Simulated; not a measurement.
# Ru4Se8, a composed functional: a self-consistent calculation at fixed positions

Program: an electronic-structure code (development build), plane waves with its own PAW datasets. The cell is a slab in vacuum. It was generated, and needn't be a real material.

## Input

Lengths are in Å, energies in eV and positions fractional. Keys for the starting density, mixing and convergence are left out.

```yaml
crystal:
  lattice:
    - [6.028691, 0.0, 0.0]
    - [0.122296, 5.849465, 0.0]
    - [0.0, 0.0, 22.42581919]
  atoms:
    - { symbol: Ru, position: [0.020718, 0.018068, 0.51353938] }
    - { symbol: Ru, position: [0.509593, 0.52392, 0.51333164] }
    - { symbol: Ru, position: [0.04975, 0.522335, 0.38231032] }
    - { symbol: Ru, position: [0.487975, 0.008291, 0.3790274] }
    - { symbol: Se, position: [0.432146, 0.410788, 0.6209726] }
    - { symbol: Se, position: [0.872548, 0.126671, 0.4105126] }
    - { symbol: Se, position: [0.609243, 0.918829, 0.55131201] }
    - { symbol: Se, position: [0.124831, 0.62446, 0.4860741] }
    - { symbol: Se, position: [0.6082, 0.603344, 0.41314826] }
    - { symbol: Se, position: [0.159347, 0.921814, 0.6147848] }
    - { symbol: Se, position: [0.33846, 0.140864, 0.4880943] }
    - { symbol: Se, position: [0.898529, 0.429399, 0.53570861] }
kpoints:
  mp_grid: { grid: [3, 3, 1], shift: [0.0, 0.5, 0.0] }
magnetization:
  spin_polarized: false
scf:
  occupations: { method: fermi_dirac, width: 0.0333 }
  lower_state_search: "off"
hamiltonian:
  pseudopotentials: { kind: paw }
  xc: { exchange: slater, correlation: pbe }
efield:
  axis: 3
  dipole_correction: true
basis:
  ecutwfc: 420
```

## Result

- Free energy: -65588.0112 eV per cell, -5465.6676 eV per atom (its zero depends on the PAW datasets)
- Energy extrapolated to zero smearing: -65587.9833 eV per cell
- Valence electrons: 192
- k-points at the start of the run: 5
- Spin: not polarised

Electrons near each atom are the smooth valence density's integral over a sphere (radii in Å: Ru 1.40, Se 1.40). The spheres may overlap, only waves up to 11 Å⁻¹ are summed, and the values aren't ionic charges.

| Atom | Electrons |
|---|---|
| Ru 1 | 15.53 |
| Ru 2 | 15.33 |
| Ru 3 | 14.76 |
| Ru 4 | 14.74 |
| Se 5 | 14.64 |
| Se 6 | 14.88 |
| Se 7 | 14.88 |
| Se 8 | 15.51 |
| Se 9 | 14.93 |
| Se 10 | 14.67 |
| Se 11 | 15.36 |
| Se 12 | 15.32 |

Long-wave Fourier components of the smooth valence density, as its integral over the cell times exp(-iG·r), in electrons:

| h k l | d, Å | Re | Im |
|---|---|---|---|
| 0 0 1 | 22.426 | -167 | -8.16 |
| 0 0 2 | 11.213 | 106 | 11.3 |
| 0 0 3 | 7.475 | -38.1 | -7.20 |
| 1 0 0 | 6.027 | -4.23 | -9.57 |
| 0 1 0 | 5.849 | -2.24 | -0.87 |
| 1 0 1 | 5.821 | 13.9 | 3.01 |
| 1 0 -1 | 5.821 | -10.2 | 11.0 |
| 0 1 1 | 5.660 | 2.26 | 2.15 |
| 0 1 -1 | 5.660 | 2.60 | -0.87 |
| 0 0 4 | 5.606 | -6.58 | -3.00 |
| 1 0 2 | 5.309 | -13.1 | 4.22 |
| 1 0 -2 | 5.309 | 20.6 | -7.56 |
| 0 1 2 | 5.186 | -2.13 | -3.73 |
| 0 1 -2 | 5.186 | -3.88 | 3.26 |

This state isn't known to be the ground state.
